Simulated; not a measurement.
# Cr2O4, a composed functional: a self-consistent calculation at fixed positions

Program: an electronic-structure code (development build), plane waves with its own PAW datasets. The cell is a known structure type with other elements put in, at an estimated volume. It was generated, and needn't be a real material.

## Input

Lengths are in Å, energies in eV and positions fractional. Keys for the starting density, mixing and convergence are left out.

```yaml
crystal:
  lattice:
    - [4.170148, 0.0, 0.0]
    - [0.0, 4.170148, 0.0]
    - [0.0, 0.0, 2.818251]
  atoms:
    - { symbol: Cr, position: [0.0, 0.0, 0.0], spin: 3.0 }
    - { symbol: Cr, position: [0.5, 0.5, 0.5], spin: 3.0 }
    - { symbol: O, position: [0.307, 0.307, 0.0] }
    - { symbol: O, position: [0.193, 0.807, 0.5] }
    - { symbol: O, position: [0.693, 0.693, 0.0] }
    - { symbol: O, position: [0.807, 0.193, 0.5] }
kpoints:
  mp_grid: { grid: [4, 4, 6], shift: [0, 0, 0] }
magnetization:
  spin_polarized: true
scf:
  occupations: { method: fermi_dirac, width: 0.0355 }
hamiltonian:
  pseudopotentials: { kind: paw }
  xc:
    exchange: pbe
    correlation: pbe
    exx: { coeff: 0.358, omega: 0.223 }
basis:
  ecutwfc: 420
```

## Result

- Free energy: -9021.5405 eV per cell, -1503.5901 eV per atom (its zero depends on the PAW datasets)
- Energy extrapolated to zero smearing: -9021.5405 eV per cell
- Valence electrons: 52
- k-points at the start of the run: 24
- Spin: collinear
- Total spin moment of the cell: about 4.0 μB

Electrons near each atom are the smooth valence density's integral over a sphere (radii in Å: Cr 1.40, O 0.95). The spheres may overlap, only waves up to 11 Å⁻¹ are summed, and the values aren't ionic charges. The spin moments are the program's own, from other spheres that don't overlap.

| Atom | Electrons | Spin moment, μB |
|---|---|---|
| Cr 1 | 15.86 | 1.69 |
| Cr 2 | 15.86 | 1.69 |
| O 3 | 5.97 | -0.04 |
| O 4 | 5.97 | -0.04 |
| O 5 | 5.97 | -0.04 |
| O 6 | 5.97 | -0.04 |

Long-wave Fourier components of the smooth valence density, as its integral over the cell times exp(-iG·r), in electrons:

| h k l | d, Å | Re | Im |
|---|---|---|---|
| 1 1 0 | 2.949 | 20.3 | 0.00 |
| 1 -1 0 | 2.949 | 20.3 | 0.00 |
| 0 1 1 | 2.335 | 9.91 | 0.00 |
| 0 1 -1 | 2.335 | 9.91 | 0.00 |
| 1 0 1 | 2.335 | 9.91 | 0.00 |
| 1 0 -1 | 2.335 | 9.91 | 0.00 |
| 0 2 0 | 2.085 | 3.93 | 0.00 |
| 2 0 0 | 2.085 | 3.93 | 0.00 |
| 1 1 1 | 2.037 | -11.1 | 0.00 |
| 1 1 -1 | 2.037 | -11.1 | 0.00 |
| 1 -1 1 | 2.037 | 11.1 | 0.00 |
| 1 -1 -1 | 2.037 | 11.1 | 0.00 |
| 1 2 0 | 1.865 | 6.85 | 0.00 |
| 1 -2 0 | 1.865 | -6.85 | 0.00 |

This state isn't known to be the ground state.
